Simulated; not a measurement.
# Au4Pb4Tb4, PBE: a self-consistent calculation at fixed positions

Program: an electronic-structure code (development build), plane waves with its own PAW datasets. The cell is strained, with displaced atoms. It was generated, and needn't be a real material.

## Input

Lengths are in Å, energies in eV and positions fractional. Keys for the starting density, mixing and convergence are left out.

```yaml
crystal:
  lattice:
    - [-3.446465, 6.924422, 3.551197]
    - [3.373574, -3.406547, 6.918175]
    - [3.475962, 3.483354, -0.01279]
  atoms:
    - { symbol: Au, position: [0.108083, 0.236068, 0.491887] }
    - { symbol: Au, position: [0.135558, 0.685681, 0.00024] }
    - { symbol: Au, position: [0.643319, 0.947979, 0.141022] }
    - { symbol: Au, position: [0.620208, 0.461173, 0.72337] }
    - { symbol: Pb, position: [0.000321, 0.989887, 0.992362] }
    - { symbol: Pb, position: [0.998974, 0.500383, 0.445003] }
    - { symbol: Pb, position: [0.529296, 0.731383, 0.729009] }
    - { symbol: Pb, position: [0.517371, 0.23229, 0.21049] }
    - { symbol: Tb, position: [0.241864, 0.418044, 0.893086] }
    - { symbol: Tb, position: [0.27018, 0.908695, 0.403085] }
    - { symbol: Tb, position: [0.772479, 0.122021, 0.592644] }
    - { symbol: Tb, position: [0.742196, 0.621698, 0.227837] }
kpoints:
  mp_grid: { grid: [3, 2, 4], shift: [0.0, 0.0, 0.0] }
magnetization:
  spin_polarized: false
scf:
  occupations: { method: fermi_dirac }
  lower_state_search: "off"
hamiltonian:
  pseudopotentials: { kind: paw }
  xc: pbe
basis:
  ecutwfc: 420
```

## Result

- Free energy: -139981.6443 eV per cell, -11665.1370 eV per atom (its zero depends on the PAW datasets)
- Energy extrapolated to zero smearing: -139979.9081 eV per cell
- Valence electrons: 208
- k-points at the start of the run: 14
- Spin: not polarised

Electrons near each atom are the smooth valence density's integral over a sphere (radii in Å: Au 1.40, Pb 1.40, Tb 1.40). The spheres may overlap, only waves up to 11 Å⁻¹ are summed, and the values aren't ionic charges.

| Atom | Electrons |
|---|---|
| Au 1 | 17.98 |
| Au 2 | 18.04 |
| Au 3 | 17.96 |
| Au 4 | 18.05 |
| Pb 5 | 12.09 |
| Pb 6 | 12.30 |
| Pb 7 | 12.25 |
| Pb 8 | 12.10 |
| Tb 9 | 16.99 |
| Tb 10 | 16.80 |
| Tb 11 | 16.87 |
| Tb 12 | 16.98 |

Long-wave Fourier components of the smooth valence density, as its integral over the cell times exp(-iG·r), in electrons:

| h k l | d, Å | Re | Im |
|---|---|---|---|
| 0 1 0 | 8.317 | -6.50 | 1.73 |
| 1 0 0 | 8.052 | 2.12 | 5.31 |
| 1 -1 0 | 6.288 | -0.88 | 11.7 |
| 1 1 0 | 5.386 | -1.88 | -0.43 |
| 0 0 1 | 4.708 | -1.99 | -6.25 |
| 1 0 1 | 4.705 | -1.15 | -10.0 |
| 1 -1 1 | 4.186 | -15.0 | 13.8 |
| 0 1 1 | 4.168 | 5.28 | 4.34 |
| 0 2 0 | 4.159 | 14.8 | -3.96 |
| 0 1 -1 | 4.029 | -16.9 | 47.4 |
| 2 0 0 | 4.026 | -18.4 | -57.6 |
| 1 1 1 | 4.009 | 3.35 | 78.4 |
| 1 -2 0 | 3.950 | -28.4 | 35.2 |
| 2 -1 0 | 3.864 | -4.26 | 19.3 |

This state isn't known to be the ground state.
